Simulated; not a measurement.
# Dy4InGe4Ni2, r2SCAN: a self-consistent calculation at fixed positions

Program: an electronic-structure code (development build), plane waves with its own PAW datasets. The cell is strained, with displaced atoms. It was generated, and needn't be a real material.

## Input

Lengths are in Å, energies in eV and positions fractional. Keys for the starting density, mixing and convergence are left out.

```yaml
crystal:
  lattice:
    - [-4.5e-05, 4.305643, -0.017562]
    - [7.952266, -2.152903, 0.042851]
    - [2.278433, 0.027648, -6.898356]
  atoms:
    - { symbol: Dy, position: [0.485253, 0.836664, 0.366506] }
    - { symbol: Dy, position: [0.590604, 0.193874, 0.612863] }
    - { symbol: Dy, position: [0.399774, 0.686454, 0.906609] }
    - { symbol: Dy, position: [0.681867, 0.325477, 0.04004] }
    - { symbol: In, position: [0.043201, 0.003166, 0.041874] }
    - { symbol: Ge, position: [0.19562, 0.454881, 0.717883] }
    - { symbol: Ge, position: [0.835136, 0.592656, 0.247744] }
    - { symbol: Ge, position: [0.054688, 0.11871, 0.343228] }
    - { symbol: Ge, position: [0.942542, 0.907314, 0.666547] }
    - { symbol: Ni, position: [0.242738, 0.445151, 0.400575] }
    - { symbol: Ni, position: [0.791378, 0.560874, 0.68683] }
kpoints:
  mp_grid: { grid: [4, 3, 3], shift: [0.5, 0.0, 0.0] }
magnetization:
  spin_polarized: false
scf:
  occupations: { method: fermi_dirac }
  lower_state_search: standard
hamiltonian:
  pseudopotentials: { kind: paw }
  xc: r2scan
basis:
  ecutwfc: 500
```

## Result

- Free energy: -76974.3246 eV per cell, -6997.6659 eV per atom (its zero depends on the PAW datasets)
- Energy extrapolated to zero smearing: -76973.7055 eV per cell
- Valence electrons: 185
- k-points at the start of the run: 18
- Spin: not polarised

Electrons near each atom are the smooth valence density's integral over a sphere (radii in Å: Dy 1.40, In 1.40, Ge 1.40, Ni 1.38). The spheres may overlap, only waves up to 11 Å⁻¹ are summed, and the values aren't ionic charges.

| Atom | Electrons |
|---|---|
| Dy 1 | 17.81 |
| Dy 2 | 17.81 |
| Dy 3 | 17.92 |
| Dy 4 | 17.86 |
| In 5 | 11.57 |
| Ge 6 | 13.45 |
| Ge 7 | 12.97 |
| Ge 8 | 13.17 |
| Ge 9 | 13.11 |
| Ni 10 | 17.61 |
| Ni 11 | 17.88 |

Long-wave Fourier components of the smooth valence density, as its integral over the cell times exp(-iG·r), in electrons:

| h k l | d, Å | Re | Im |
|---|---|---|---|
| 0 1 0 | 7.562 | -23.0 | 1.30 |
| 0 0 1 | 6.908 | -18.5 | 6.72 |
| 0 1 1 | 6.132 | -5.47 | -7.69 |
| 0 1 -1 | 4.459 | 1.21 | 16.0 |
| 1 -1 0 | 4.144 | 2.96 | 4.94 |
| 1 0 0 | 4.138 | -1.87 | 7.93 |
| 0 2 1 | 3.857 | -7.08 | -0.25 |
| 0 2 0 | 3.781 | 13.8 | -1.41 |
| 1 0 1 | 3.704 | -9.51 | 4.22 |
| 1 -1 -1 | 3.681 | -12.8 | -7.84 |
| 0 1 2 | 3.590 | -8.05 | -21.8 |
| 0 0 2 | 3.454 | -9.77 | 1.56 |
| 1 -1 1 | 3.438 | 5.45 | -15.5 |
| 1 0 -1 | 3.413 | 5.69 | 9.76 |

This state isn't known to be the ground state.
